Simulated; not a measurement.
# Ca3Al7Ag2, a composed functional: a self-consistent calculation at fixed positions

Program: an electronic-structure code (development build), plane waves with its own PAW datasets. The cell is disordered. It was generated, and needn't be a real material.

## Input

Lengths are in Å, energies in eV and positions fractional. Keys for the starting density, mixing and convergence are left out.

```yaml
crystal:
  lattice:
    - [5.41729, -1.036144, 0.747989]
    - [0.491331, 6.546519, -0.193762]
    - [0.781793, 0.597281, 6.995868]
  atoms:
    - { symbol: Ca, position: [0.967085, 0.885129, 0.347057] }
    - { symbol: Ca, position: [0.658093, 0.487893, 0.666622] }
    - { symbol: Al, position: [0.400823, 0.208991, 0.246919] }
    - { symbol: Al, position: [0.777703, 0.903451, 0.755684] }
    - { symbol: Al, position: [0.861951, 0.327021, 0.306033] }
    - { symbol: Al, position: [0.790981, 0.094304, 0.049135] }
    - { symbol: Al, position: [0.351115, 0.695802, 0.467472] }
    - { symbol: Al, position: [0.5203, 0.049688, 0.541627] }
    - { symbol: Al, position: [0.147839, 0.51644, 0.998819] }
    - { symbol: Ca, position: [0.645255, 0.617156, 0.098142] }
    - { symbol: Ag, position: [0.294751, 0.135243, 0.905829] }
    - { symbol: Ag, position: [0.094799, 0.248156, 0.58887] }
kpoints:
  mp_grid: { grid: [4, 3, 3], shift: [0.5, 0.5, 0.0] }
magnetization:
  spin_polarized: false
scf:
  occupations: { method: gaussian, width: 0.0151 }
  lower_state_search: "off"
hamiltonian:
  pseudopotentials: { kind: paw }
  xc:
    exchange: { pbe: { weight: 1.0, kappa: 0.851, mu: 0.2635 } }
    correlation: lyp
basis:
  ecutwfc: 420
```

## Result

- Free energy: -24544.6781 eV per cell, -2045.3898 eV per atom (its zero depends on the PAW datasets)
- Energy extrapolated to zero smearing: -24544.6779 eV per cell
- Valence electrons: 89
- k-points at the start of the run: 18
- Spin: not polarised

Electrons near each atom are the smooth valence density's integral over a sphere (radii in Å: Ca 1.40, Al 1.40, Ag 1.40). The spheres may overlap, only waves up to 11 Å⁻¹ are summed, and the values aren't ionic charges.

| Atom | Electrons |
|---|---|
| Ca 1 | 8.69 |
| Ca 2 | 8.63 |
| Al 3 | 2.24 |
| Al 4 | 2.20 |
| Al 5 | 2.33 |
| Al 6 | 2.24 |
| Al 7 | 2.04 |
| Al 8 | 2.30 |
| Al 9 | 2.00 |
| Ca 10 | 8.71 |
| Ag 11 | 18.15 |
| Ag 12 | 18.19 |

Long-wave Fourier components of the smooth valence density, as its integral over the cell times exp(-iG·r), in electrons:

| h k l | d, Å | Re | Im |
|---|---|---|---|
| 0 0 1 | 6.854 | -3.19 | 11.7 |
| 0 1 0 | 6.495 | 5.48 | -21.8 |
| 1 0 0 | 5.374 | 6.30 | -9.20 |
| 0 1 1 | 4.949 | 22.6 | 3.75 |
| 1 0 1 | 4.812 | -5.99 | -5.66 |
| 0 1 -1 | 4.511 | -15.2 | 4.19 |
| 1 -1 0 | 4.445 | 30.8 | -8.24 |
| 1 -1 1 | 3.974 | 2.04 | -11.1 |
| 1 1 0 | 3.891 | -14.4 | -22.7 |
| 1 0 -1 | 3.817 | -27.3 | -1.55 |
| 1 1 1 | 3.768 | 4.76 | -10.6 |
| 1 -1 -1 | 3.525 | -0.49 | -19.2 |
| 0 0 2 | 3.427 | 8.81 | -5.00 |
| 1 0 2 | 3.256 | 14.7 | -11.9 |

This state isn't known to be the ground state.
